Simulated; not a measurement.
# Er10Rh2Sb4, PBE: a self-consistent calculation at fixed positions

Program: an electronic-structure code (development build), plane waves with its own PAW datasets. The cell is a known structure type with other elements put in, at an estimated volume. It was generated, and needn't be a real material.

## Input

Lengths are in Å, energies in eV and positions fractional. Keys for the starting density, mixing and convergence are left out.

```yaml
crystal:
  lattice:
    - [0.0, 0.0, 5.908895]
    - [5.829946, -5.829946, 2.954447]
    - [5.829946, 5.829946, -2.954447]
  atoms:
    - { symbol: Er, position: [0.2105, 0.8587, 0.2797] }
    - { symbol: Er, position: [0.0692, 0.7203, 0.8587] }
    - { symbol: Er, position: [0.7895, 0.1413, 0.7203] }
    - { symbol: Er, position: [0.9308, 0.2797, 0.1413] }
    - { symbol: Er, position: [0.2895, 0.2797, 0.8587] }
    - { symbol: Er, position: [0.4308, 0.8587, 0.7203] }
    - { symbol: Er, position: [0.7105, 0.7203, 0.1413] }
    - { symbol: Er, position: [0.5692, 0.1413, 0.2797] }
    - { symbol: Er, position: [0.75, 0.5, 0.5] }
    - { symbol: Er, position: [0.25, 0.5, 0.5] }
    - { symbol: Rh, position: [0.25, 0.0, 0.0] }
    - { symbol: Rh, position: [0.75, 0.0, 0.0] }
    - { symbol: Sb, position: [0.6635, 0.5, 0.827] }
    - { symbol: Sb, position: [0.1635, 0.173, 0.5] }
    - { symbol: Sb, position: [0.3365, 0.5, 0.173] }
    - { symbol: Sb, position: [0.8365, 0.827, 0.5] }
kpoints:
  mp_grid: { grid: [4, 3, 3], shift: [0.5, 0.5, 0.5] }
magnetization:
  spin_polarized: false
scf:
  occupations: { method: fermi_dirac, width: 0.0625 }
  lower_state_search: "off"
hamiltonian:
  pseudopotentials: { kind: paw }
  xc: pbe
basis:
  ecutwfc: 420
```

## Result

- Free energy: -159616.0704 eV per cell, -9976.0044 eV per atom (its zero depends on the PAW datasets)
- Energy extrapolated to zero smearing: -159614.6335 eV per cell
- Valence electrons: 314
- k-points at the start of the run: 12
- Spin: not polarised

Electrons near each atom are the smooth valence density's integral over a sphere (radii in Å: Er 1.40, Rh 1.40, Sb 1.40). The spheres may overlap, only waves up to 11 Å⁻¹ are summed, and the values aren't ionic charges.

| Atom | Electrons |
|---|---|
| Er 1 | 20.06 |
| Er 2 | 20.06 |
| Er 3 | 20.06 |
| Er 4 | 20.06 |
| Er 5 | 20.06 |
| Er 6 | 20.06 |
| Er 7 | 20.06 |
| Er 8 | 20.06 |
| Er 9 | 20.18 |
| Er 10 | 20.18 |
| Rh 11 | 16.24 |
| Rh 12 | 16.24 |
| Sb 13 | 13.30 |
| Sb 14 | 13.30 |
| Sb 15 | 13.30 |
| Sb 16 | 13.30 |

Long-wave Fourier components of the smooth valence density, as its integral over the cell times exp(-iG·r), in electrons:

| h k l | d, Å | Re | Im |
|---|---|---|---|
| 0 0 1 | 8.245 | 12.7 | 0.00 |
| 0 1 0 | 8.245 | 12.7 | 0.00 |
| 0 1 1 | 5.830 | 26.8 | 0.00 |
| 0 1 -1 | 5.830 | 26.8 | 0.00 |
| 0 0 2 | 4.122 | -7.48 | 0.00 |
| 0 2 0 | 4.122 | -7.48 | 0.00 |
| 1 0 1 | 3.910 | 3.53 | 0.00 |
| 1 1 1 | 3.910 | -3.53 | 0.00 |
| 1 -1 0 | 3.910 | -3.53 | 0.00 |
| 1 -1 -1 | 3.910 | 3.53 | 0.00 |
| 1 0 -2 | 3.910 | -3.53 | 0.00 |
| 1 2 0 | 3.910 | 3.53 | 0.00 |
| 1 1 -2 | 3.910 | 3.53 | 0.00 |
| 1 2 -1 | 3.910 | -3.53 | 0.00 |

This state isn't known to be the ground state.
